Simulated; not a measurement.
# Ru2Lu2, PBE: a self-consistent calculation at fixed positions

Program: an electronic-structure code (development build), plane waves with its own PAW datasets. The cell is disordered. It was generated, and needn't be a real material.

## Input

Lengths are in Å, energies in eV and positions fractional. Keys for the starting density, mixing and convergence are left out.

```yaml
crystal:
  lattice:
    - [4.181029, -0.063267, 0.269159]
    - [0.285419, 4.220332, -1.326951]
    - [0.176041, 0.438209, 4.645039]
  atoms:
    - { symbol: Ru, position: [0.847521, 0.225269, 0.708309] }
    - { symbol: Ru, position: [0.381481, 0.227655, 0.393833] }
    - { symbol: Lu, position: [0.286982, 0.784192, 0.810372] }
    - { symbol: Lu, position: [0.870422, 0.622433, 0.315648] }
kpoints:
  mp_grid: { grid: [4, 4, 4], shift: [0.5, 0.0, 0.5] }
magnetization:
  spin_polarized: false
scf:
  occupations: { method: fermi_dirac }
  lower_state_search: "off"
hamiltonian:
  pseudopotentials: { kind: paw }
  xc: pbe
basis:
  ecutwfc: 420
```

## Result

- Free energy: -41221.8986 eV per cell, -10305.4746 eV per atom (its zero depends on the PAW datasets)
- Energy extrapolated to zero smearing: -41221.8332 eV per cell
- Valence electrons: 82
- k-points at the start of the run: 32
- Spin: not polarised

Electrons near each atom are the smooth valence density's integral over a sphere (radii in Å: Ru 1.40, Lu 1.40). The spheres may overlap, only waves up to 11 Å⁻¹ are summed, and the values aren't ionic charges.

| Atom | Electrons |
|---|---|
| Ru 1 | 15.19 |
| Ru 2 | 15.18 |
| Lu 3 | 22.99 |
| Lu 4 | 23.08 |

Long-wave Fourier components of the smooth valence density, as the integral over the cell of the density times exp(-iG·r), in electrons:

| h k l | d, Å | Re | Im |
|---|---|---|---|
| 0 0 1 | 4.542 | -14.0 | 4.69 |
| 0 1 0 | 4.332 | -6.67 | 9.40 |
| 1 0 0 | 4.163 | 7.23 | -3.23 |
| 0 1 -1 | 3.527 | 6.54 | -3.82 |
| 1 0 1 | 3.250 | 13.6 | -13.0 |
| 1 1 0 | 3.084 | -0.46 | -6.41 |
| 1 -1 0 | 2.926 | -18.0 | -17.8 |
| 1 0 -1 | 2.915 | -17.2 | -3.26 |
| 0 1 1 | 2.850 | 3.40 | 25.7 |
| 1 -1 1 | 2.748 | -34.0 | -13.8 |
| 1 1 -1 | 2.638 | 2.14 | -44.6 |
| 1 1 1 | 2.473 | 25.8 | 31.8 |
| 0 0 2 | 2.271 | -24.2 | 23.4 |
| 1 -1 -1 | 2.246 | 14.1 | 29.2 |

This state isn't known to be the ground state.
